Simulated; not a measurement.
# C2O2H2, r2SCAN: a self-consistent calculation at fixed positions

Program: an electronic-structure code (development build), plane waves with its own PAW datasets. The system is an isolated atom, molecule or cluster in a periodic box.

## Input

Lengths are in Å, energies in eV and positions fractional. Keys for the starting density, mixing and convergence are left out.

```yaml
crystal:
  lattice:
    - [13.192105, 0.0, 0.0]
    - [0.0, 12.581651, 0.0]
    - [0.0, 0.0, 12.377621]
  atoms:
    - { symbol: C, position: [0.520158905, 0.532359362, 0.506288123] }
    - { symbol: C, position: [0.45559863, 0.481616844, 0.506528549] }
    - { symbol: O, position: [0.581312055, 0.572747436, 0.42938234] }
    - { symbol: O, position: [0.386168062, 0.404904725, 0.48796699] }
    - { symbol: H, position: [0.53061631, 0.595095275, 0.588420927] }
    - { symbol: H, position: [0.613831938, 0.508529179, 0.411579073] }
kpoints:
  mp_grid: { grid: [1, 1, 1], shift: [0.0, 0.0, 0.0] }
magnetization:
  spin_polarized: false
scf:
  occupations: { method: gaussian, width: 0.0801 }
  lower_state_search: "off"
hamiltonian:
  pseudopotentials: { kind: paw }
  xc: r2scan
basis:
  ecutwfc: 500
```

## Result

- Free energy: -1663.8836 eV per cell, -277.3139 eV per atom (its zero depends on the PAW datasets)
- Energy extrapolated to zero smearing: -1663.8836 eV per cell
- Valence electrons: 22
- k-points at the start of the run: 1
- Spin: not polarised

Electrons near each atom are the smooth valence density's integral over a sphere (radii in Å: C 1.06, O 0.95, H 0.66). The spheres may overlap, only waves up to 11 Å⁻¹ are summed, and the values aren't ionic charges.

| Atom | Electrons |
|---|---|
| C 1 | 5.49 |
| C 2 | 5.17 |
| O 3 | 6.06 |
| O 4 | 5.67 |
| H 5 | 0.64 |
| H 6 | 1.13 |

Long-wave Fourier components of the smooth valence density, as its integral over the cell times exp(-iG·r), in electrons:

| h k l | d, Å | Re | Im |
|---|---|---|---|
| 1 0 0 | 13.192 | -18.8 | -0.94 |
| 0 1 0 | 12.582 | -19.5 | 0.14 |
| 0 0 1 | 12.378 | -20.6 | -2.71 |
| 1 1 0 | 9.105 | 12.9 | -0.06 |
| 1 -1 0 | 9.105 | 20.6 | 1.17 |
| 1 0 1 | 9.027 | 18.7 | 3.42 |
| 1 0 -1 | 9.027 | 16.5 | -0.88 |
| 0 1 1 | 8.824 | 18.9 | 2.58 |
| 0 1 -1 | 8.824 | 17.5 | -2.19 |
| 1 1 1 | 7.334 | -13.6 | -1.76 |
| 1 1 -1 | 7.334 | -10.4 | 0.65 |
| 1 -1 1 | 7.334 | -19.8 | -3.75 |
| 1 -1 -1 | 7.334 | -18.9 | 1.41 |
| 2 0 0 | 6.596 | 11.0 | 0.70 |

This state isn't known to be the ground state.
